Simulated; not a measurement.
# O18Hg18, r2SCAN: a self-consistent calculation at fixed positions

Program: an electronic-structure code (development build), plane waves with its own PAW datasets. The cell is a slab in vacuum. It was generated, and needn't be a real material.

## Input

Lengths are in Å, energies in eV and positions fractional. Keys for the starting density, mixing and convergence are left out.

```yaml
crystal:
  lattice:
    - [3.835749, 0.0, 0.0]
    - [1.963236, 3.328306, 0.0]
    - [0.0, 0.0, 68.017851]
  atoms:
    - { symbol: O, position: [0.476242, 0.471078, 0.028903] }
    - { symbol: O, position: [0.807635, 0.773616, 0.07409] }
    - { symbol: O, position: [0.169682, 0.096823, 0.119251] }
    - { symbol: O, position: [0.521729, 0.437901, 0.164185] }
    - { symbol: O, position: [0.888717, 0.743546, 0.211029] }
    - { symbol: O, position: [0.222106, 0.063183, 0.255977] }
    - { symbol: O, position: [0.551541, 0.422056, 0.301707] }
    - { symbol: O, position: [0.9295, 0.702547, 0.348187] }
    - { symbol: O, position: [0.262712, 0.028765, 0.393299] }
    - { symbol: O, position: [0.620303, 0.345519, 0.438401] }
    - { symbol: O, position: [0.951132, 0.695681, 0.484846] }
    - { symbol: O, position: [0.319337, 0.992694, 0.530971] }
    - { symbol: O, position: [0.666507, 0.322602, 0.576199] }
    - { symbol: O, position: [0.018872, 0.658904, 0.62121] }
    - { symbol: O, position: [0.372532, 0.965954, 0.66704] }
    - { symbol: O, position: [0.711324, 0.278964, 0.7126] }
    - { symbol: O, position: [0.043539, 0.614821, 0.757809] }
    - { symbol: O, position: [0.441785, 0.918564, 0.803978] }
    - { symbol: Hg, position: [0.128119, 0.125471, 0.017798] }
    - { symbol: Hg, position: [0.510951, 0.424448, 0.06243] }
    - { symbol: Hg, position: [0.830121, 0.775902, 0.108997] }
    - { symbol: Hg, position: [0.192824, 0.101576, 0.153146] }
    - { symbol: Hg, position: [0.522835, 0.399925, 0.199693] }
    - { symbol: Hg, position: [0.864185, 0.740965, 0.245944] }
    - { symbol: Hg, position: [0.211077, 0.053015, 0.290309] }
    - { symbol: Hg, position: [0.556539, 0.376026, 0.335996] }
    - { symbol: Hg, position: [0.935537, 0.702348, 0.382344] }
    - { symbol: Hg, position: [0.283707, 0.007236, 0.427423] }
    - { symbol: Hg, position: [0.627374, 0.352724, 0.473408] }
    - { symbol: Hg, position: [0.972738, 0.670846, 0.519386] }
    - { symbol: Hg, position: [0.348554, 0.986041, 0.565697] }
    - { symbol: Hg, position: [0.688548, 0.310363, 0.609976] }
    - { symbol: Hg, position: [0.031499, 0.637741, 0.65531] }
    - { symbol: Hg, position: [0.369799, 0.965468, 0.701806] }
    - { symbol: Hg, position: [0.730658, 0.280913, 0.747037] }
    - { symbol: Hg, position: [0.048509, 0.63228, 0.793077] }
kpoints:
  mp_grid: { grid: [5, 5, 1], shift: [0.5, 0.5, 0.0] }
magnetization:
  spin_polarized: false
scf:
  occupations: { method: fermi_dirac }
  lower_state_search: "off"
hamiltonian:
  pseudopotentials: { kind: paw }
  xc: r2scan
basis:
  ecutwfc: 500
```

## Result

- Free energy: -259092.7658 eV per cell, -7197.0213 eV per atom (its zero depends on the PAW datasets)
- Energy extrapolated to zero smearing: -259092.6538 eV per cell
- Valence electrons: 468
- k-points at the start of the run: 13
- Spin: not polarised

Electrons near each atom are the smooth valence density's integral over a sphere (radii in Å: O 0.95, Hg 1.40). The spheres may overlap, only waves up to 11 Å⁻¹ are summed, and the values aren't ionic charges.

| Atom | Electrons |
|---|---|
| O 1 | 5.48 |
| O 2 | 5.48 |
| O 3 | 5.50 |
| O 4 | 5.47 |
| O 5 | 5.48 |
| O 6 | 5.50 |
| O 7 | 5.49 |
| O 8 | 5.48 |
| O 9 | 5.48 |
| O 10 | 5.47 |
| O 11 | 5.47 |
| O 12 | 5.47 |
| O 13 | 5.49 |
| O 14 | 5.48 |
| O 15 | 5.47 |
| O 16 | 5.48 |
| O 17 | 5.47 |
| O 18 | 5.42 |
| Hg 19 | 18.40 |
| Hg 20 | 18.42 |
| Hg 21 | 18.41 |
| Hg 22 | 18.42 |
| Hg 23 | 18.40 |
| Hg 24 | 18.42 |
| Hg 25 | 18.42 |
| Hg 26 | 18.40 |
| Hg 27 | 18.41 |
| Hg 28 | 18.41 |
| Hg 29 | 18.39 |
| Hg 30 | 18.39 |
| Hg 31 | 18.41 |
| Hg 32 | 18.42 |
| Hg 33 | 18.40 |
| Hg 34 | 18.40 |
| Hg 35 | 18.41 |
| Hg 36 | 18.40 |

Long-wave Fourier components of the smooth valence density, as its integral over the cell times exp(-iG·r), in electrons:

| h k l | d, Å | Re | Im |
|---|---|---|---|
| 0 0 1 | 68.018 | -80.7 | -53.1 |
| 0 0 2 | 34.009 | -32.9 | -76.3 |
| 0 0 3 | 22.673 | 10.8 | -59.9 |
| 0 0 4 | 17.005 | 23.8 | -28.0 |
| 0 0 5 | 13.604 | 12.4 | -3.54 |
| 0 0 6 | 11.336 | -9.38 | -1.35 |
| 0 0 7 | 9.717 | -9.67 | -16.1 |
| 0 0 8 | 8.502 | -0.25 | -26.3 |
| 0 0 9 | 7.558 | 8.33 | -22.5 |
| 0 0 10 | 6.802 | 11.8 | -8.87 |
| 0 0 11 | 6.183 | -0.36 | -0.62 |
| 0 0 12 | 5.668 | -8.82 | -4.33 |
| 0 0 13 | 5.232 | -10.0 | -16.0 |
| 0 0 14 | 4.858 | 6.19 | -19.5 |

This state isn't known to be the ground state.
